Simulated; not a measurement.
# YTaBa2O6, PBE: a self-consistent calculation at fixed positions

Program: an electronic-structure code (development build), plane waves with its own PAW datasets. The cell is strained, with displaced atoms. It was generated, and needn't be a real material.

## Input

Lengths are in Å, energies in eV and positions fractional. Keys for the starting density, mixing and convergence are left out.

```yaml
crystal:
  lattice:
    - [0.007794, 4.268585, 4.148774]
    - [4.233779, -0.014564, 4.171132]
    - [4.177867, 4.235032, 0.041347]
  atoms:
    - { symbol: "Y", position: [0.994385, 0.992558, 0.016684] }
    - { symbol: Ta, position: [0.497422, 0.510754, 0.491146] }
    - { symbol: Ba, position: [0.244759, 0.256405, 0.239412] }
    - { symbol: Ba, position: [0.740705, 0.760884, 0.750069] }
    - { symbol: O, position: [0.735874, 0.273665, 0.247824] }
    - { symbol: O, position: [0.257584, 0.734496, 0.255806] }
    - { symbol: O, position: [0.254913, 0.740307, 0.738936] }
    - { symbol: O, position: [0.732425, 0.250639, 0.770694] }
    - { symbol: O, position: [0.252279, 0.250377, 0.749078] }
    - { symbol: O, position: [0.758485, 0.740176, 0.240624] }
kpoints:
  mp_grid: { grid: [4, 4, 4], shift: [0.0, 0.5, 0.5] }
magnetization:
  spin_polarized: false
scf:
  occupations: { method: fermi_dirac }
  lower_state_search: "off"
hamiltonian:
  pseudopotentials: { kind: paw }
  xc: pbe
basis:
  ecutwfc: 420
```

## Result

- Free energy: -29100.5189 eV per cell, -2910.0519 eV per atom (its zero depends on the PAW datasets)
- Energy extrapolated to zero smearing: -29100.5189 eV per cell
- Valence electrons: 80
- k-points at the start of the run: 32
- Spin: not polarised

Electrons near each atom are the smooth valence density's integral over a sphere (radii in Å: Y 1.40, Ta 1.40, Ba 1.40, O 0.95). The spheres may overlap, only waves up to 11 Å⁻¹ are summed, and the values aren't ionic charges.

| Atom | Electrons |
|---|---|
| Y 1 | 9.54 |
| Ta 2 | 11.52 |
| Ba 3 | 7.38 |
| Ba 4 | 7.37 |
| O 5 | 5.73 |
| O 6 | 5.74 |
| O 7 | 5.72 |
| O 8 | 5.68 |
| O 9 | 5.71 |
| O 10 | 5.77 |

Long-wave Fourier components of the smooth valence density, as the integral over the cell of the density times exp(-iG·r), in electrons:

| h k l | d, Å | Re | Im |
|---|---|---|---|
| 0 1 0 | 4.885 | -3.43 | 0.92 |
| 1 1 1 | 4.863 | -3.01 | -0.26 |
| 1 0 0 | 4.849 | -3.02 | 0.07 |
| 0 0 1 | 4.798 | -0.62 | -1.29 |
| 1 0 1 | 4.259 | 15.5 | 0.54 |
| 0 1 1 | 4.201 | 15.5 | 0.01 |
| 1 1 0 | 4.139 | 15.3 | 0.95 |
| 1 -1 0 | 3.008 | 9.67 | 0.07 |
| 2 1 1 | 2.975 | 9.29 | 0.99 |
| 1 1 2 | 2.974 | 9.33 | 0.83 |
| 1 2 1 | 2.971 | 9.42 | -0.47 |
| 0 1 -1 | 2.961 | 9.10 | -2.50 |
| 1 0 -1 | 2.926 | 8.87 | 2.30 |
| 1 -1 1 | 2.567 | -1.45 | -1.46 |

This state isn't known to be the ground state.
